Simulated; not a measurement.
# Sb2Be2Na2, PBE: a self-consistent calculation at fixed positions

Program: an electronic-structure code (development build), plane waves with its own PAW datasets. The cell is strained, with displaced atoms. It was generated, and needn't be a real material.

## Input

Lengths are in Å, energies in eV and positions fractional. Keys for the starting density, mixing and convergence are left out.

```yaml
crystal:
  lattice:
    - [4.168056, 0.14036, 0.013113]
    - [-1.962473, 3.600038, 0.040522]
    - [0.029493, 0.122261, 9.590398]
  atoms:
    - { symbol: Sb, position: [0.339379, 0.680199, 0.257502] }
    - { symbol: Sb, position: [0.693894, 0.330366, 0.754201] }
    - { symbol: Be, position: [0.3261, 0.66571, 0.745102] }
    - { symbol: Be, position: [0.663827, 0.370403, 0.254545] }
    - { symbol: Na, position: [0.987514, 0.00837, 0.997402] }
    - { symbol: Na, position: [0.016838, 0.999601, 0.498598] }
kpoints:
  mp_grid: { grid: [5, 5, 2], shift: [0.5, 0.0, 0.5] }
magnetization:
  spin_polarized: false
scf:
  occupations: { method: gaussian, width: 0.0899 }
  lower_state_search: "off"
hamiltonian:
  pseudopotentials: { kind: paw }
  xc: pbe
basis:
  ecutwfc: 420
```

## Result

- Free energy: -16128.1432 eV per cell, -2688.0239 eV per atom (its zero depends on the PAW datasets)
- Energy extrapolated to zero smearing: -16128.1432 eV per cell
- Valence electrons: 52
- k-points at the start of the run: 25
- Spin: not polarised

Electrons near each atom are the smooth valence density's integral over a sphere (radii in Å: Sb 1.40, Be 1.31, Na 1.40). The spheres may overlap, only waves up to 11 Å⁻¹ are summed, and the values aren't ionic charges.

| Atom | Electrons |
|---|---|
| Sb 1 | 13.30 |
| Sb 2 | 13.28 |
| Be 3 | 1.77 |
| Be 4 | 1.83 |
| Na 5 | 8.20 |
| Na 6 | 8.21 |

Long-wave Fourier components of the smooth valence density, as the integral over the cell of the density times exp(-iG·r), in electrons:

| h k l | d, Å | Re | Im |
|---|---|---|---|
| 0 0 1 | 9.588 | -0.40 | 0.07 |
| 0 0 2 | 4.794 | -10.9 | 2.15 |
| 1 0 0 | 3.726 | 4.21 | 0.76 |
| 0 1 0 | 3.663 | 3.83 | 0.06 |
| 1 -1 0 | 3.519 | 1.36 | 0.94 |
| 1 0 1 | 3.494 | -16.4 | 3.93 |
| 1 0 -1 | 3.453 | 16.7 | -0.03 |
| 0 1 1 | 3.451 | 16.6 | -1.45 |
| 0 1 -1 | 3.393 | -16.3 | -0.63 |
| 1 -1 -1 | 3.312 | -14.1 | 2.32 |
| 1 -1 1 | 3.295 | 14.2 | -0.15 |
| 0 0 3 | 3.196 | 0.69 | 0.10 |
| 1 0 2 | 2.967 | 21.6 | -1.27 |
| 0 1 2 | 2.947 | 21.4 | -0.89 |

This state isn't known to be the ground state.
